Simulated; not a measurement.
# La2O3, PBE: a self-consistent calculation at fixed positions

Program: an electronic-structure code (development build), plane waves with its own PAW datasets. The cell is disordered. It was generated, and needn't be a real material.

## Input

Lengths are in Å, energies in eV and positions fractional. Keys for the starting density, mixing and convergence are left out.

```yaml
crystal:
  lattice:
    - [4.65745, 0.800121, 0.271362]
    - [-0.027688, 4.32371, 0.511786]
    - [0.762018, 0.4598, 4.35992]
  atoms:
    - { symbol: La, position: [0.917014, 0.051473, 0.208628] }
    - { symbol: La, position: [0.374422, 0.653228, 0.668425] }
    - { symbol: O, position: [0.037223, 0.281159, 0.62877] }
    - { symbol: O, position: [0.84392, 0.577579, 0.852339] }
    - { symbol: O, position: [0.467384, 0.942489, 0.062055] }
kpoints:
  mp_grid: { grid: [4, 4, 4], shift: [0.5, 0.0, 0.0] }
magnetization:
  spin_polarized: false
scf:
  occupations: { method: fermi_dirac }
  lower_state_search: "off"
hamiltonian:
  pseudopotentials: { kind: paw }
  xc: pbe
basis:
  ecutwfc: 420
```

## Result

- Free energy: -14205.2428 eV per cell, -2841.0486 eV per atom (its zero depends on the PAW datasets)
- Energy extrapolated to zero smearing: -14205.1955 eV per cell
- Valence electrons: 40
- k-points at the start of the run: 32
- Spin: not polarised

Electrons near each atom are the smooth valence density's integral over a sphere (radii in Å: La 1.40, O 0.95). The spheres may overlap, only waves up to 11 Å⁻¹ are summed, and the values aren't ionic charges.

| Atom | Electrons |
|---|---|
| La 1 | 8.27 |
| La 2 | 8.25 |
| O 3 | 5.57 |
| O 4 | 5.58 |
| O 5 | 5.58 |

Long-wave Fourier components of the smooth valence density, as its integral over the cell times exp(-iG·r), in electrons:

| h k l | d, Å | Re | Im |
|---|---|---|---|
| 1 0 0 | 4.558 | 4.04 | 0.65 |
| 0 0 1 | 4.244 | 3.00 | 5.42 |
| 0 1 0 | 4.219 | 1.80 | 2.31 |
| 1 0 1 | 3.502 | -0.51 | 4.93 |
| 0 1 1 | 3.312 | 2.11 | -8.45 |
| 1 1 0 | 3.304 | -0.99 | -9.13 |
| 1 1 1 | 3.094 | -0.52 | -3.58 |
| 1 -1 0 | 2.923 | -2.70 | 7.37 |
| 1 0 -1 | 2.820 | -4.87 | 2.55 |
| 0 1 -1 | 2.750 | 5.43 | 13.8 |
| 1 -1 1 | 2.418 | -3.03 | -5.96 |
| 1 -1 -1 | 2.397 | -3.31 | -4.36 |
| 1 1 -1 | 2.296 | -7.85 | 2.34 |
| 2 0 0 | 2.279 | 6.09 | 7.27 |

This state isn't known to be the ground state.
